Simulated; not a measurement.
# Ti2O4, LDA: a self-consistent calculation at fixed positions

Program: an electronic-structure code (development build), plane waves with its own PAW datasets. The cell is strained, with displaced atoms. It was generated, and needn't be a real material.

## Input

Lengths are in Å, energies in eV and positions fractional. Keys for the starting density, mixing and convergence are left out.

```yaml
crystal:
  lattice:
    - [-1.87795515, 1.90553424, 4.63219368]
    - [1.88171195, -1.89733844, 4.63042928]
    - [1.83433618, 1.85371946, -4.62893604]
  atoms:
    - { symbol: Ti, position: [0.00353301, 0.99836187, 0.00821051] }
    - { symbol: Ti, position: [0.74198712, 0.24961237, 0.4997236] }
    - { symbol: O, position: [0.18578891, 0.16985113, 0.00052067] }
    - { symbol: O, position: [0.9213252, 0.41951578, 0.48955126] }
    - { symbol: O, position: [0.56872361, 0.06517852, 0.49559825] }
    - { symbol: O, position: [0.83448042, 0.8256295, 0.01330815] }
kpoints:
  mp_grid: { grid: [5, 5, 7], shift: [0.5, 0.0, 0.0] }
magnetization:
  spin_polarized: false
scf:
  occupations: { method: fermi_dirac, width: 0.0662 }
  lower_state_search: "off"
hamiltonian:
  pseudopotentials: { kind: paw }
  xc: lda
basis:
  ecutwfc: 420
```

## Result

- Free energy: -7124.8043 eV per cell, -1187.4674 eV per atom (its zero depends on the PAW datasets)
- Energy extrapolated to zero smearing: -7124.8043 eV per cell
- Valence electrons: 48
- k-points at the start of the run: 88
- Spin: not polarised

Electrons near each atom are the smooth valence density's integral over a sphere (radii in Å: Ti 1.40, O 0.95). The spheres may overlap, only waves up to 11 Å⁻¹ are summed, and the values aren't ionic charges.

| Atom | Electrons |
|---|---|
| Ti 1 | 13.65 |
| Ti 2 | 13.53 |
| O 3 | 5.92 |
| O 4 | 5.94 |
| O 5 | 5.94 |
| O 6 | 5.99 |

Long-wave Fourier components of the smooth valence density, as its integral over the cell times exp(-iG·r), in electrons:

| h k l | d, Å | Re | Im |
|---|---|---|---|
| 1 1 -1 | 4.631 | 0.14 | 0.15 |
| 1 0 0 | 3.485 | 11.8 | 11.9 |
| 0 1 -1 | 3.481 | 12.2 | 12.8 |
| 0 1 0 | 3.449 | 12.7 | -12.1 |
| 1 0 -1 | 3.447 | 12.3 | -12.0 |
| 1 -1 0 | 2.674 | -0.02 | -1.05 |
| 0 0 1 | 2.612 | -0.01 | -1.09 |
| 2 1 -1 | 2.388 | -1.41 | 2.16 |
| 1 2 -2 | 2.384 | -1.48 | 1.70 |
| 1 2 -1 | 2.376 | -1.31 | -1.27 |
| 2 1 -2 | 2.374 | -1.95 | -0.92 |
| 2 0 -1 | 2.316 | 2.39 | 0.93 |
| 2 2 -2 | 2.316 | 7.62 | 0.93 |
| 0 2 -1 | 2.315 | 2.60 | -0.11 |

This state isn't known to be the ground state.
